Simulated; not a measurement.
# Cr4, a composed functional +U: a self-consistent calculation at fixed positions

Program: an electronic-structure code (development build), plane waves with its own PAW datasets. The cell is strained, with displaced atoms. It was generated, and needn't be a real material.

## Input

Lengths are in Å, energies in eV and positions fractional. Keys for the starting density, mixing and convergence are left out.

```yaml
crystal:
  lattice:
    - [-1.406485, 4.278625, 1.422593]
    - [1.366555, 1.411269, 4.272665]
    - [1.413791, 1.437331, -1.448654]
  atoms:
    - { symbol: Cr, position: [0.997825, 0.005579, 0.012358] }
    - { symbol: Cr, position: [0.49122, 0.505161, 0.006342] }
    - { symbol: Cr, position: [0.504668, 0.004354, 0.517171] }
    - { symbol: Cr, position: [0.007619, 0.501103, 0.520523] }
kpoints:
  mp_grid: { grid: [5, 5, 8], shift: [0.5, 0.0, 0.0] }
magnetization:
  spin_polarized: false
scf:
  occupations: { method: fermi_dirac }
  lower_state_search: "off"
hamiltonian:
  pseudopotentials: { kind: paw }
  xc: { exchange: { slater: 0.27, rpbe: 0.73 }, correlation: vwn5 }
  hubbard:
    projectors: all-electron-ortho-atomic
    sites: [{ species: Cr, l: d, u_eff: 4.51 }]
basis:
  ecutwfc: 420
```

## Result

- Free energy: -13517.8550 eV per cell, -3379.4638 eV per atom (its zero depends on the PAW datasets)
- Energy extrapolated to zero smearing: -13517.8107 eV per cell
- Valence electrons: 56
- k-points at the start of the run: 101
- Spin: not polarised

Electrons near each atom are the smooth valence density's integral over a sphere (radii in Å: Cr 1.40). The spheres may overlap, only waves up to 11 Å⁻¹ are summed, and the values aren't ionic charges.

| Atom | Electrons |
|---|---|
| Cr 1 | 14.06 |
| Cr 2 | 14.07 |
| Cr 3 | 14.07 |
| Cr 4 | 14.07 |

Eigenvalues of the Hubbard occupation matrices (for one spin):

- Cr 1 3d: 0.31 0.32 0.65 0.66 0.67
- Cr 2 3d: 0.31 0.32 0.65 0.66 0.67
- Cr 3 3d: 0.31 0.32 0.65 0.66 0.67
- Cr 4 3d: 0.31 0.32 0.65 0.66 0.67

Long-wave Fourier components of the smooth valence density, as its integral over the cell times exp(-iG·r), in electrons:

| h k l | d, Å | Re | Im |
|---|---|---|---|
| 1 1 0 | 4.025 | 0.03 | 1.26 |
| 1 0 0 | 3.995 | 0.01 | -0.67 |
| 0 1 0 | 3.969 | -0.01 | -0.26 |
| 0 1 -1 | 2.348 | -0.04 | 0.59 |
| 1 0 1 | 2.341 | 0.03 | -0.31 |
| 2 1 0 | 2.323 | 0.04 | -0.53 |
| 0 0 1 | 2.320 | 0.08 | 0.91 |
| 1 2 0 | 2.308 | 0.00 | -0.18 |
| 1 -1 0 | 2.291 | -0.03 | 1.35 |
| 1 -1 1 | 2.031 | 26.6 | -1.74 |
| 1 1 -1 | 2.018 | 26.5 | 1.62 |
| 2 2 0 | 2.013 | 26.4 | -1.46 |
| 1 1 1 | 2.002 | 26.1 | -3.05 |
| 2 0 0 | 1.998 | 26.2 | -0.11 |

This state isn't known to be the ground state.
